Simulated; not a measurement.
# S8Lu4Cd2, a composed functional: a self-consistent calculation at fixed positions

Program: an electronic-structure code (development build), plane waves with its own PAW datasets. The cell matches entry 1537166 of the Crystallography Open Database, at 1.032 times its volume per atom.

## Input

Lengths are in Å, energies in eV and positions fractional. Keys for the starting density, mixing and convergence are left out.

```yaml
crystal:
  lattice:
    - [0.0, 5.530907, 5.530907]
    - [5.530907, 0.0, 5.530907]
    - [5.530907, 5.530907, 0.0]
  atoms:
    - { symbol: S, position: [0.378, 0.378, 0.378] }
    - { symbol: S, position: [0.384, 0.872, 0.872] }
    - { symbol: S, position: [0.378, 0.378, 0.866] }
    - { symbol: S, position: [0.872, 0.384, 0.872] }
    - { symbol: S, position: [0.866, 0.378, 0.378] }
    - { symbol: S, position: [0.872, 0.872, 0.872] }
    - { symbol: S, position: [0.378, 0.866, 0.378] }
    - { symbol: S, position: [0.872, 0.872, 0.384] }
    - { symbol: Lu, position: [0.625, 0.625, 0.625] }
    - { symbol: Lu, position: [0.125, 0.625, 0.625] }
    - { symbol: Lu, position: [0.625, 0.625, 0.125] }
    - { symbol: Lu, position: [0.625, 0.125, 0.625] }
    - { symbol: Cd, position: [0.0, 0.0, 0.0] }
    - { symbol: Cd, position: [0.25, 0.25, 0.25] }
kpoints:
  mp_grid: { grid: [3, 3, 3], shift: [0.0, 0.0, 0.0] }
magnetization:
  spin_polarized: false
scf:
  occupations: { method: fermi_dirac }
  lower_state_search: "off"
hamiltonian:
  pseudopotentials: { kind: paw }
  xc: { exchange: { rpw86: 0.68, slater: 0.32 }, correlation: pbe }
basis:
  ecutwfc: 420
```

## Result

- Free energy: -82349.2465 eV per cell, -5882.0890 eV per atom (its zero depends on the PAW datasets)
- Energy extrapolated to zero smearing: -82349.2456 eV per cell
- Valence electrons: 188
- k-points at the start of the run: 4
- Spin: not polarised

Electrons near each atom are the smooth valence density's integral over a sphere (radii in Å: S 1.32, Lu 1.40, Cd 1.40). The spheres may overlap, only waves up to 11 Å⁻¹ are summed, and the values aren't ionic charges.

| Atom | Electrons |
|---|---|
| S 1 | 5.41 |
| S 2 | 5.41 |
| S 3 | 5.41 |
| S 4 | 5.41 |
| S 5 | 5.41 |
| S 6 | 5.41 |
| S 7 | 5.41 |
| S 8 | 5.41 |
| Lu 9 | 22.81 |
| Lu 10 | 22.81 |
| Lu 11 | 22.81 |
| Lu 12 | 22.81 |
| Cd 13 | 18.84 |
| Cd 14 | 18.84 |

Long-wave Fourier components of the smooth valence density, as its integral over the cell times exp(-iG·r), in electrons:

| h k l | d, Å | Re | Im |
|---|---|---|---|
| 0 0 1 | 6.386 | -14.6 | 14.6 |
| 0 1 0 | 6.386 | -14.6 | 14.6 |
| 1 0 0 | 6.386 | -14.6 | 14.6 |
| 1 1 1 | 6.386 | -14.6 | -14.6 |
| 0 1 -1 | 3.911 | 30.9 | 0.00 |
| 1 0 -1 | 3.911 | 30.9 | 0.00 |
| 1 1 2 | 3.911 | 30.9 | 0.00 |
| 1 2 1 | 3.911 | 30.9 | 0.00 |
| 1 -1 0 | 3.911 | 30.9 | 0.00 |
| 2 1 1 | 3.911 | 30.9 | 0.00 |
| 0 1 2 | 3.335 | 39.8 | 39.8 |
| 0 2 1 | 3.335 | 39.8 | 39.8 |
| 1 0 2 | 3.335 | 39.8 | 39.8 |
| 1 1 -1 | 3.335 | 39.8 | -39.8 |

This state isn't known to be the ground state.
